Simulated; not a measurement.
# ZnNiCu2H6Li2Ce2, r2SCAN: a self-consistent calculation at fixed positions

Program: an electronic-structure code (development build), plane waves with its own PAW datasets. The cell is a stack of two films. It was generated, and needn't be a real material.

## Input

Lengths are in Å, energies in eV and positions fractional. Keys for the starting density, mixing and convergence are left out.

```yaml
crystal:
  lattice:
    - [3.630165, -0.017483, -0.011052]
    - [0.017483, -3.639722, 0.019656]
    - [-0.034698, -0.061712, 11.469025]
  atoms:
    - { symbol: Zn, position: [0.808779, 0.004791, 0.059694] }
    - { symbol: Ni, position: [0.825982, 0.450926, 0.213983] }
    - { symbol: Cu, position: [0.341668, 0.047356, 0.222922] }
    - { symbol: Cu, position: [0.35949, 0.508734, 0.067582] }
    - { symbol: H, position: [0.141591, 0.935136, 0.418203] }
    - { symbol: H, position: [0.061216, 0.94932, 0.747211] }
    - { symbol: H, position: [0.10133, 0.388093, 0.582496] }
    - { symbol: H, position: [0.117069, 0.450943, 0.891152] }
    - { symbol: H, position: [0.587716, 0.924217, 0.53448] }
    - { symbol: H, position: [0.570304, 0.032947, 0.904112] }
    - { symbol: Li, position: [0.070003, 0.860931, 0.572328] }
    - { symbol: Li, position: [0.03392, 0.934725, 0.88937] }
    - { symbol: Ce, position: [0.585943, 0.439972, 0.42928] }
    - { symbol: Ce, position: [0.590987, 0.443764, 0.751858] }
kpoints:
  mp_grid: { grid: [5, 5, 2], shift: [0.5, 0.0, 0.0] }
magnetization:
  spin_polarized: false
scf:
  occupations: { method: fermi_dirac, width: 0.0592 }
  lower_state_search: standard
hamiltonian:
  pseudopotentials: { kind: paw }
  xc: r2scan
basis:
  ecutwfc: 500
```

## Result

- Free energy: -36119.9959 eV per cell, -2579.9997 eV per atom (its zero depends on the PAW datasets)
- Energy extrapolated to zero smearing: -36119.8960 eV per cell
- Valence electrons: 104
- k-points at the start of the run: 26
- Spin: not polarised

Electrons near each atom are the smooth valence density's integral over a sphere (radii in Å: Zn 1.40, Ni 1.38, Cu 1.40, H 0.66, Li 1.40, Ce 1.40). The spheres may overlap, only waves up to 11 Å⁻¹ are summed, and the values aren't ionic charges.

| Atom | Electrons |
|---|---|
| Zn 1 | 11.54 |
| Ni 2 | 17.79 |
| Cu 3 | 18.69 |
| Cu 4 | 18.68 |
| H 5 | 0.65 |
| H 6 | 0.68 |
| H 7 | 0.67 |
| H 8 | 0.67 |
| H 9 | 0.71 |
| H 10 | 0.67 |
| Li 11 | 3.31 |
| Li 12 | 3.57 |
| Ce 13 | 9.43 |
| Ce 14 | 9.36 |

Long-wave Fourier components of the smooth valence density, as its integral over the cell times exp(-iG·r), in electrons:

| h k l | d, Å | Re | Im |
|---|---|---|---|
| 0 0 1 | 11.468 | 23.5 | -35.7 |
| 0 0 2 | 5.734 | -12.0 | -24.6 |
| 0 0 3 | 3.823 | -13.1 | -5.57 |
| 0 1 0 | 3.639 | -11.9 | -10.4 |
| 1 0 0 | 3.630 | -13.6 | 0.32 |
| 0 1 1 | 3.480 | -10.4 | 0.24 |
| 1 0 -1 | 3.467 | 0.82 | -8.78 |
| 0 1 -1 | 3.458 | 6.32 | -1.62 |
| 1 0 1 | 3.455 | -4.95 | 0.72 |
| 0 1 2 | 3.088 | -3.25 | 14.0 |
| 1 0 -2 | 3.076 | 3.52 | -4.69 |
| 1 0 2 | 3.059 | -3.68 | -0.38 |
| 0 1 -2 | 3.058 | -0.91 | 5.44 |
| 0 0 4 | 2.867 | 18.8 | -0.10 |

This state isn't known to be the ground state.
